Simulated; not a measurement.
# HfRu, r2SCAN with spin-orbit coupling: a self-consistent calculation at fixed positions

Program: an electronic-structure code (development build), plane waves with its own PAW datasets. The cell is a crystal's, with a point defect. It was generated, and needn't be a real material.

## Input

Lengths are in Å, energies in eV and positions fractional. Keys for the starting density, mixing and convergence are left out.

```yaml
crystal:
  lattice:
    - [3.210114, 0.011999, -0.044833]
    - [0.011999, 3.210696, -0.001239]
    - [-0.044833, -0.001239, 3.284716]
  atoms:
    - { symbol: Hf, position: [0.506329, 0.49503, 0.470886] }
    - { symbol: Ru, position: [0.026251, 0.993385, 0.983091] }
kpoints:
  mp_grid: { grid: [6, 6, 6], shift: [0.5, 0.0, 0.0] }
magnetization:
  noncollinear: true
  spin_orbit: true
scf:
  occupations: { method: fermi_dirac }
hamiltonian:
  pseudopotentials: { kind: paw_fr }
  xc: r2scan
basis:
  ecutwfc: 500
```

## Result

- Free energy: -21593.4609 eV per cell, -10796.7304 eV per atom (its zero depends on the PAW datasets)
- Energy extrapolated to zero smearing: -21593.4537 eV per cell
- Valence electrons: 42
- k-points at the start of the run: 108
- Spin: spinor wavefunctions, with every site's spin moment under 0.01 μB

Electrons near each atom are the smooth valence density's integral over a sphere (radii in Å: Hf 1.40, Ru 1.40). The spheres may overlap, only waves up to 11 Å⁻¹ are summed, and the values aren't ionic charges.

| Atom | Electrons |
|---|---|
| Hf 1 | 24.12 |
| Ru 2 | 15.30 |

Long-wave Fourier components of the smooth valence density, as its integral over the cell times exp(-iG·r), in electrons:

| h k l | d, Å | Re | Im |
|---|---|---|---|
| 0 0 1 | 3.284 | -7.66 | -2.25 |
| 0 1 0 | 3.211 | -7.87 | -0.14 |
| 1 0 0 | 3.209 | -8.01 | -0.98 |
| 1 0 -1 | 2.328 | 20.8 | -5.07 |
| 0 1 -1 | 2.296 | 20.9 | -2.58 |
| 0 1 1 | 2.295 | 20.7 | 4.02 |
| 1 1 0 | 2.278 | 20.9 | -0.98 |
| 1 0 1 | 2.264 | 20.6 | 1.56 |
| 1 -1 0 | 2.261 | 20.6 | -2.41 |
| 1 1 -1 | 1.890 | -6.12 | 0.99 |
| 1 -1 -1 | 1.879 | -6.06 | 1.26 |
| 1 1 1 | 1.855 | -5.94 | -2.00 |
| 1 -1 1 | 1.846 | -6.04 | -1.71 |
| 0 0 2 | 1.642 | 12.4 | 4.11 |

This state isn't known to be the ground state.
